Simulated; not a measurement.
# Cu2Bi4S8K2, PBE: a self-consistent calculation at fixed positions

Program: an electronic-structure code (development build), plane waves with its own PAW datasets. The cell is strained, with displaced atoms. It was generated, and needn't be a real material.

## Input

Lengths are in Å, energies in eV and positions fractional. Keys for the starting density, mixing and convergence are left out.

```yaml
crystal:
  lattice:
    - [4.039615, 0.037672, 0.028902]
    - [1.955403, -6.690802, -0.034101]
    - [-0.102331, -0.100552, -13.950371]
  atoms:
    - { symbol: Cu, position: [0.140209, 0.67777, 0.526271] }
    - { symbol: Cu, position: [0.845828, 0.288463, 0.022104] }
    - { symbol: Bi, position: [0.395273, 0.209981, 0.82194] }
    - { symbol: Bi, position: [0.640452, 0.74418, 0.323329] }
    - { symbol: S, position: [0.256014, 0.488284, 0.353618] }
    - { symbol: S, position: [0.760092, 0.496984, 0.877372] }
    - { symbol: S, position: [0.266971, 0.432907, 0.636796] }
    - { symbol: S, position: [0.743963, 0.548868, 0.133544] }
    - { symbol: Bi, position: [0.63216, 0.652575, 0.707058] }
    - { symbol: Bi, position: [0.334952, 0.300942, 0.20968] }
    - { symbol: S, position: [0.00753, 0.956979, 0.781239] }
    - { symbol: S, position: [0.998684, 0.035787, 0.275292] }
    - { symbol: K, position: [0.082237, 0.789401, 0.996774] }
    - { symbol: K, position: [0.846683, 0.22791, 0.497895] }
    - { symbol: S, position: [0.364032, 0.151946, 0.006227] }
    - { symbol: S, position: [0.55145, 0.886277, 0.498921] }
kpoints:
  mp_grid: { grid: [5, 3, 2], shift: [0.5, 0.5, 0.0] }
magnetization:
  spin_polarized: false
scf:
  occupations: { method: fermi_dirac }
  lower_state_search: "off"
hamiltonian:
  pseudopotentials: { kind: paw }
  xc: pbe
basis:
  ecutwfc: 420
```

## Result

- Free energy: -73135.7688 eV per cell, -4570.9856 eV per atom (its zero depends on the PAW datasets)
- Energy extrapolated to zero smearing: -73135.7643 eV per cell
- Valence electrons: 164
- k-points at the start of the run: 16
- Spin: not polarised

Electrons near each atom are the smooth valence density's integral over a sphere (radii in Å: Cu 1.40, Bi 1.40, S 1.32, K 1.40). The spheres may overlap, only waves up to 11 Å⁻¹ are summed, and the values aren't ionic charges.

| Atom | Electrons |
|---|---|
| Cu 1 | 18.49 |
| Cu 2 | 18.87 |
| Bi 3 | 12.69 |
| Bi 4 | 12.68 |
| S 5 | 5.49 |
| S 6 | 5.34 |
| S 7 | 5.41 |
| S 8 | 5.32 |
| Bi 9 | 12.70 |
| Bi 10 | 12.77 |
| S 11 | 5.28 |
| S 12 | 5.27 |
| K 13 | 7.85 |
| K 14 | 7.88 |
| S 15 | 5.56 |
| S 16 | 5.32 |

Long-wave Fourier components of the smooth valence density, as its integral over the cell times exp(-iG·r), in electrons:

| h k l | d, Å | Re | Im |
|---|---|---|---|
| 0 0 1 | 13.948 | 0.71 | -0.27 |
| 0 0 2 | 6.974 | 9.76 | 0.48 |
| 0 1 0 | 6.708 | -20.7 | -4.31 |
| 0 1 1 | 6.079 | 0.52 | -38.9 |
| 0 1 -1 | 6.012 | 9.74 | -38.3 |
| 0 1 2 | 4.870 | -2.16 | 12.1 |
| 0 1 -2 | 4.801 | -0.22 | -13.6 |
| 0 0 3 | 4.649 | 1.69 | 2.46 |
| 1 0 0 | 3.888 | 3.60 | 1.46 |
| 1 1 0 | 3.848 | 1.14 | 0.55 |
| 0 1 3 | 3.847 | -5.93 | 5.37 |
| 0 1 -3 | 3.796 | -0.20 | 8.93 |
| 1 0 -1 | 3.762 | 1.08 | 15.1 |
| 1 0 1 | 3.728 | 3.43 | 10.7 |

This state isn't known to be the ground state.
